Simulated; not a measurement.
# KRuCl3, HSE06: a self-consistent calculation at fixed positions

Program: an electronic-structure code (development build), plane waves with its own PAW datasets. The cell is a known structure type with other elements put in, at an estimated volume. It was generated, and needn't be a real material.

## Input

Lengths are in Å, energies in eV and positions fractional. Keys for the starting density, mixing and convergence are left out.

```yaml
crystal:
  lattice:
    - [4.72666664, 0.0, 0.0]
    - [0.0, 4.72666664, 0.0]
    - [0.0, 0.0, 4.72666664]
  atoms:
    - { symbol: K, position: [0.0, 0.0, 0.0], spin: 0.0 }
    - { symbol: Ru, position: [0.5, 0.5, 0.5], spin: 2.0 }
    - { symbol: Cl, position: [0.5, 0.5, 0.0], spin: 0.0 }
    - { symbol: Cl, position: [0.0, 0.5, 0.5], spin: 0.0 }
    - { symbol: Cl, position: [0.5, 0.0, 0.5], spin: 0.0 }
kpoints:
  mp_grid: { grid: [4, 4, 4], shift: [0, 0, 0] }
magnetization:
  spin_polarized: true
scf:
  occupations: { method: fermi_dirac }
hamiltonian:
  pseudopotentials: { kind: paw }
  xc: hse06
basis:
  ecutwfc: 420
```

## Result

- Free energy: -10664.2338 eV per cell, -2132.8468 eV per atom (its zero depends on the PAW datasets)
- Energy extrapolated to zero smearing: -10664.2320 eV per cell
- Valence electrons: 46
- k-points at the start of the run: 10
- Spin: collinear, with every site's spin moment under 0.01 μB

Electrons near each atom are the smooth valence density's integral over a sphere (radii in Å: K 1.40, Ru 1.40, Cl 1.28). The spheres may overlap, only waves up to 11 Å⁻¹ are summed, and the values aren't ionic charges.

| Atom | Electrons |
|---|---|
| K 1 | 7.80 |
| Ru 2 | 15.21 |
| Cl 3 | 6.38 |
| Cl 4 | 6.38 |
| Cl 5 | 6.38 |

Long-wave Fourier components of the smooth valence density, as its integral over the cell times exp(-iG·r), in electrons:

| h k l | d, Å | Re | Im |
|---|---|---|---|
| 0 0 1 | 4.727 | -11.3 | 0.00 |
| 0 1 0 | 4.727 | -11.3 | 0.00 |
| 1 0 0 | 4.727 | -11.3 | 0.00 |
| 0 1 1 | 3.342 | 11.9 | 0.00 |
| 0 1 -1 | 3.342 | 11.9 | 0.00 |
| 1 0 1 | 3.342 | 11.9 | 0.00 |
| 1 0 -1 | 3.342 | 11.9 | 0.00 |
| 1 1 0 | 3.342 | 11.9 | 0.00 |
| 1 -1 0 | 3.342 | 11.9 | 0.00 |
| 1 1 1 | 2.729 | 4.87 | 0.00 |
| 1 1 -1 | 2.729 | 4.87 | 0.00 |
| 1 -1 1 | 2.729 | 4.87 | 0.00 |
| 1 -1 -1 | 2.729 | 4.87 | 0.00 |
| 0 0 2 | 2.363 | 18.0 | 0.00 |

This state isn't known to be the ground state.
